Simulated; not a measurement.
# Cs2Au2Te2, HSE06: a self-consistent calculation at fixed positions

Program: an electronic-structure code (development build), plane waves with its own PAW datasets. The cell matches entry 1510107 of the Crystallography Open Database, at 1.016 times its volume per atom.

## Input

Lengths are in Å, energies in eV and positions fractional. Keys for the starting density, mixing and convergence are left out.

```yaml
crystal:
  lattice:
    - [6.243573, 0.0, 0.0]
    - [0.0, 5.354937, 0.0]
    - [0.0, 0.0, 7.209613]
  atoms:
    - { symbol: Cs, position: [0.25, 0.5, 0.7107] }
    - { symbol: Cs, position: [0.75, 0.5, 0.2893] }
    - { symbol: Au, position: [0.0, 0.0, 0.0] }
    - { symbol: Au, position: [0.5, 0.0, 0.0] }
    - { symbol: Te, position: [0.25, 0.0, 0.2907] }
    - { symbol: Te, position: [0.75, 0.0, 0.7093] }
kpoints:
  mp_grid: { grid: [2, 2, 2], shift: [0, 0, 0] }
magnetization:
  spin_polarized: false
scf:
  occupations: { method: fermi_dirac, width: 0.0224 }
hamiltonian:
  pseudopotentials: { kind: paw }
  xc: hse06
basis:
  ecutwfc: 420
```

## Result

The hybrid ran on the mesh above. Its free energy and density were then corrected to a 3×4×3 mesh, by adding the change that a PBE run showed between the two meshes.

- Free energy: -51629.3901 eV per cell, -8604.8984 eV per atom (its zero depends on the PAW datasets)
- Valence electrons: 88
- k-points at the start of the run: 8
- Spin: not polarised

Electrons near each atom are the smooth valence density's integral over a sphere (radii in Å: Cs 1.40, Au 1.40, Te 1.40). The spheres may overlap, only waves up to 11 Å⁻¹ are summed, and the values aren't ionic charges.

| Atom | Electrons |
|---|---|
| Cs 1 | 6.69 |
| Cs 2 | 6.69 |
| Au 3 | 17.90 |
| Au 4 | 17.90 |
| Te 5 | 14.20 |
| Te 6 | 14.20 |

Long-wave Fourier components of the smooth valence density, as its integral over the cell times exp(-iG·r), in electrons:

| h k l | d, Å | Re | Im |
|---|---|---|---|
| 0 0 1 | 7.210 | 24.0 | 0.00 |
| 0 1 0 | 5.355 | 46.9 | 0.00 |
| 1 0 1 | 4.720 | -13.9 | 0.00 |
| 1 0 -1 | 4.720 | 13.9 | 0.00 |
| 0 1 1 | 4.299 | 26.1 | 0.00 |
| 0 1 -1 | 4.299 | 26.1 | 0.00 |
| 0 0 2 | 3.605 | 0.68 | 0.00 |
| 1 1 1 | 3.541 | -28.3 | 0.00 |
| 1 1 -1 | 3.541 | 28.3 | 0.00 |
| 1 -1 1 | 3.541 | -28.3 | 0.00 |
| 1 -1 -1 | 3.541 | 28.3 | 0.00 |
| 1 0 2 | 3.122 | 6.59 | 0.00 |
| 1 0 -2 | 3.122 | -6.59 | 0.00 |
| 2 0 0 | 3.122 | -1.67 | 0.00 |

This state isn't known to be the ground state.
